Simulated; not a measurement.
# Zn2Th4, LDA: a self-consistent calculation at fixed positions

Program: an electronic-structure code (development build), plane waves with its own PAW datasets. The cell is a known structure type with other elements put in, at an estimated volume, with no exact symmetry. It was generated, and needn't be a real material.

## Input

Lengths are in Å, energies in eV and positions fractional. Keys for the starting density, mixing and convergence are left out.

```yaml
crystal:
  lattice:
    - [0.01470777, 0.027315, 5.60461052]
    - [3.6448974, -3.7034813, 2.79382218]
    - [3.71673676, 3.79002744, -2.77402983]
  atoms:
    - { symbol: Zn, position: [0.259047, 0.993563, 0.994581] }
    - { symbol: Zn, position: [0.760749, 0.957233, 0.001328] }
    - { symbol: Th, position: [0.629785, 0.541105, 0.837949] }
    - { symbol: Th, position: [0.155042, 0.219312, 0.471987] }
    - { symbol: Th, position: [0.387686, 0.486997, 0.229608] }
    - { symbol: Th, position: [0.817912, 0.834133, 0.492113] }
kpoints:
  mp_grid: { grid: [4, 4, 4], shift: [0.0, 0.0, 0.0] }
magnetization:
  spin_polarized: false
scf:
  occupations: { method: tetrahedron }
  lower_state_search: "off"
hamiltonian:
  pseudopotentials: { kind: paw }
  xc: lda
basis:
  ecutwfc: 420
```

## Result

- Free energy: -57981.9249 eV per cell, -9663.6541 eV per atom (its zero depends on the PAW datasets)
- Valence electrons: 72
- k-points at the start of the run: 36
- Spin: not polarised

Electrons near each atom are the smooth valence density's integral over a sphere (radii in Å: Zn 1.40, Th 1.40). The spheres may overlap, only waves up to 11 Å⁻¹ are summed, and the values aren't ionic charges.

| Atom | Electrons |
|---|---|
| Zn 1 | 11.50 |
| Zn 2 | 11.51 |
| Th 3 | 8.68 |
| Th 4 | 8.67 |
| Th 5 | 8.69 |
| Th 6 | 8.69 |

Long-wave Fourier components of the smooth valence density, as the integral over the cell of the density times exp(-iG·r), in electrons:

| h k l | d, Å | Re | Im |
|---|---|---|---|
| 0 0 1 | 5.322 | 10.3 | -2.74 |
| 0 1 0 | 5.200 | 10.5 | 3.71 |
| 1 0 0 | 4.514 | -3.25 | 1.15 |
| 1 1 -1 | 4.473 | -0.89 | -2.66 |
| 1 1 0 | 4.470 | -2.91 | -0.65 |
| 1 0 -1 | 4.448 | -0.74 | 1.09 |
| 0 1 -1 | 3.760 | 13.6 | 3.34 |
| 0 1 1 | 3.680 | 8.88 | 5.02 |
| 1 0 1 | 2.909 | -9.34 | 0.88 |
| 1 1 -2 | 2.880 | -13.7 | -0.44 |
| 1 1 1 | 2.878 | 8.82 | -2.32 |
| 1 -1 0 | 2.862 | 14.1 | 1.44 |
| 1 0 -2 | 2.855 | 8.14 | 2.12 |
| 1 2 -1 | 2.847 | 6.50 | -3.20 |

This state isn't known to be the ground state.
